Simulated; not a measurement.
# B2Co2Tb, r2SCAN: a self-consistent calculation at fixed positions

Program: an electronic-structure code (development build), plane waves with its own PAW datasets. The cell is a known structure type with other elements put in, then strained and with its atoms displaced. It was generated, and needn't be a real material.

## Input

Lengths are in Å, energies in eV and positions fractional. Keys for the starting density, mixing and convergence are left out.

```yaml
crystal:
  lattice:
    - [0.069963, 3.494405, -0.008699]
    - [3.599543, 0.069963, 0.024333]
    - [1.804255, 1.793086, -4.582865]
  atoms:
    - { symbol: B, position: [0.380303, 0.344534, 0.258191] }
    - { symbol: B, position: [0.61883, 0.681578, 0.755641] }
    - { symbol: Co, position: [0.764189, 0.21503, 0.506246] }
    - { symbol: Co, position: [0.214643, 0.758238, 0.505518] }
    - { symbol: Tb, position: [0.990988, 0.054502, 0.989138] }
kpoints:
  mp_grid: { grid: [6, 5, 4], shift: [0.5, 0.0, 0.5] }
magnetization:
  spin_polarized: false
scf:
  occupations: { method: fermi_dirac }
  lower_state_search: standard
hamiltonian:
  pseudopotentials: { kind: paw }
  xc: r2scan
basis:
  ecutwfc: 500
```

## Result

- Free energy: -20528.5971 eV per cell, -4105.7194 eV per atom (its zero depends on the PAW datasets)
- Energy extrapolated to zero smearing: -20528.5349 eV per cell
- Valence electrons: 59
- k-points at the start of the run: 60
- Spin: not polarised

Electrons near each atom are the smooth valence density's integral over a sphere (radii in Å: B 1.15, Co 1.39, Tb 1.40). The spheres may overlap, only waves up to 11 Å⁻¹ are summed, and the values aren't ionic charges.

| Atom | Electrons |
|---|---|
| B 1 | 2.90 |
| B 2 | 3.04 |
| Co 3 | 17.50 |
| Co 4 | 17.40 |
| Tb 5 | 16.97 |

Long-wave Fourier components of the smooth valence density, as its integral over the cell times exp(-iG·r), in electrons:

| h k l | d, Å | Re | Im |
|---|---|---|---|
| 0 0 1 | 4.590 | -14.8 | 2.13 |
| 0 1 0 | 3.365 | 13.9 | -3.81 |
| 0 1 1 | 3.334 | 5.69 | -3.23 |
| 1 0 1 | 3.270 | 5.97 | 1.51 |
| 1 0 0 | 3.259 | 14.1 | 0.98 |
| 1 1 1 | 2.557 | -11.1 | -5.06 |
| 1 -1 0 | 2.458 | -10.8 | 4.29 |
| 0 1 -1 | 2.347 | 6.97 | -4.11 |
| 0 1 2 | 2.315 | 12.5 | -1.98 |
| 1 0 2 | 2.308 | 13.5 | 1.61 |
| 1 0 -1 | 2.296 | 6.83 | -0.40 |
| 0 0 2 | 2.295 | 28.5 | -0.24 |
| 1 1 0 | 2.239 | 28.7 | 0.73 |
| 1 1 2 | 2.228 | 29.8 | 0.26 |

This state isn't known to be the ground state.
